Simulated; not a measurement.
# Cl4Se4, HSE06: a self-consistent calculation at fixed positions

Program: an electronic-structure code (development build), plane waves with its own PAW datasets. The cell is a known structure type with other elements put in, at an estimated volume. It was generated, and needn't be a real material.

## Input

Lengths are in Å, energies in eV and positions fractional. Keys for the starting density, mixing and convergence are left out.

```yaml
crystal:
  lattice:
    - [-13.596754, 0.0, 0.0]
    - [0.0, -3.258814, 2.565398]
    - [0.0, 3.258814, 2.565398]
  atoms:
    - { symbol: Cl, position: [0.83361, 0.9389, 0.0611] }
    - { symbol: Cl, position: [0.16639, 0.0611, 0.9389] }
    - { symbol: Cl, position: [0.66639, 0.4389, 0.5611] }
    - { symbol: Cl, position: [0.33361, 0.5611, 0.4389] }
    - { symbol: Se, position: [0.94816, 0.1849, 0.4403] }
    - { symbol: Se, position: [0.05184, 0.4403, 0.1849] }
    - { symbol: Se, position: [0.55184, 0.6849, 0.9403] }
    - { symbol: Se, position: [0.44816, 0.9403, 0.6849] }
kpoints:
  mp_grid: { grid: [1, 3, 3], shift: [0, 0, 0] }
magnetization:
  spin_polarized: false
scf:
  occupations: { method: fermi_dirac }
hamiltonian:
  pseudopotentials: { kind: paw }
  xc: hse06
basis:
  ecutwfc: 420
```

## Result

The hybrid ran on the mesh above. Its free energy and density were then corrected to a 2×5×5 mesh, by adding the change that a PBE run showed between the two meshes.

- Free energy: -26203.5219 eV per cell, -3275.4402 eV per atom (its zero depends on the PAW datasets)
- Valence electrons: 92
- k-points at the start of the run: 4
- Spin: not polarised

Electrons near each atom are the smooth valence density's integral over a sphere (radii in Å: Cl 1.28, Se 1.40). The spheres may overlap, only waves up to 11 Å⁻¹ are summed, and the values aren't ionic charges.

| Atom | Electrons |
|---|---|
| Cl 1 | 6.16 |
| Cl 2 | 6.16 |
| Cl 3 | 6.16 |
| Cl 4 | 6.16 |
| Se 5 | 15.02 |
| Se 6 | 15.02 |
| Se 7 | 15.02 |
| Se 8 | 15.02 |

Long-wave Fourier components of the smooth valence density, as the integral over the cell of the density times exp(-iG·r), in electrons:

| h k l | d, Å | Re | Im |
|---|---|---|---|
| 2 0 0 | 6.798 | 34.0 | 0.00 |
| 1 0 1 | 3.865 | -3.98 | -29.9 |
| 1 0 -1 | 3.865 | -3.98 | 29.9 |
| 1 1 0 | 3.865 | -3.98 | -29.9 |
| 1 -1 0 | 3.865 | -3.98 | 29.9 |
| 2 0 1 | 3.468 | -2.46 | -18.6 |
| 2 0 -1 | 3.468 | 2.46 | -18.6 |
| 2 1 0 | 3.468 | 2.46 | 18.6 |
| 2 -1 0 | 3.468 | -2.46 | 18.6 |
| 4 0 0 | 3.399 | 4.09 | 0.00 |
| 0 1 -1 | 3.259 | 9.52 | 0.00 |
| 1 1 -1 | 3.169 | -23.1 | 0.00 |
| 1 -1 1 | 3.169 | 23.1 | 0.00 |
| 3 0 1 | 3.012 | -19.3 | -15.5 |

This state isn't known to be the ground state.
